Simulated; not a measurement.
# Te2La, PBEsol: a self-consistent calculation at fixed positions

Program: an electronic-structure code (development build), plane waves with its own PAW datasets. The cell is a known structure type with other elements put in, then strained and with its atoms displaced. It was generated, and needn't be a real material.

## Input

Lengths are in Å, energies in eV and positions fractional. Keys for the starting density, mixing and convergence are left out.

```yaml
crystal:
  lattice:
    - [1.803066, 3.001638, -0.011095]
    - [1.725427, -2.956811, 0.021146]
    - [-0.023573, 0.043657, -8.251294]
  atoms:
    - { symbol: Te, position: [0.550548, 0.015117, 0.664228] }
    - { symbol: Te, position: [0.047099, 0.579047, 0.363876] }
    - { symbol: La, position: [0.964146, 0.933485, 0.99253] }
kpoints:
  mp_grid: { grid: [6, 6, 2], shift: [0.0, 0.0, 0.0] }
magnetization:
  spin_polarized: false
scf:
  occupations: { method: fermi_dirac }
  lower_state_search: "off"
hamiltonian:
  pseudopotentials: { kind: paw }
  xc: pbesol
basis:
  ecutwfc: 420
```

## Result

- Free energy: -19965.0156 eV per cell, -6655.0052 eV per atom (its zero depends on the PAW datasets)
- Energy extrapolated to zero smearing: -19964.9627 eV per cell
- Valence electrons: 43
- k-points at the start of the run: 40
- Spin: not polarised

Electrons near each atom are the smooth valence density's integral over a sphere (radii in Å: Te 1.40, La 1.40). The spheres may overlap, only waves up to 11 Å⁻¹ are summed, and the values aren't ionic charges.

| Atom | Electrons |
|---|---|
| Te 1 | 14.07 |
| Te 2 | 14.01 |
| La 3 | 8.33 |

Long-wave Fourier components of the smooth valence density, as its integral over the cell times exp(-iG·r), in electrons:

| h k l | d, Å | Re | Im |
|---|---|---|---|
| 0 0 1 | 8.251 | -7.80 | 1.98 |
| 0 0 2 | 4.125 | -1.13 | 1.92 |
| 1 0 0 | 3.070 | 4.07 | 1.12 |
| 0 1 0 | 3.002 | 4.74 | 5.18 |
| 1 -1 0 | 2.978 | -14.4 | -0.55 |
| 1 0 1 | 2.878 | -2.15 | -12.6 |
| 1 0 -1 | 2.877 | 6.75 | 14.8 |
| 0 1 -1 | 2.830 | -0.02 | -14.6 |
| 0 1 1 | 2.811 | 7.62 | 12.7 |
| 1 -1 1 | 2.811 | 10.5 | -1.22 |
| 1 -1 -1 | 2.792 | 16.3 | 0.18 |
| 0 0 3 | 2.750 | 19.2 | -3.78 |
| 1 0 2 | 2.463 | 9.28 | 13.7 |
| 1 0 -2 | 2.462 | 0.73 | -14.1 |

This state isn't known to be the ground state.
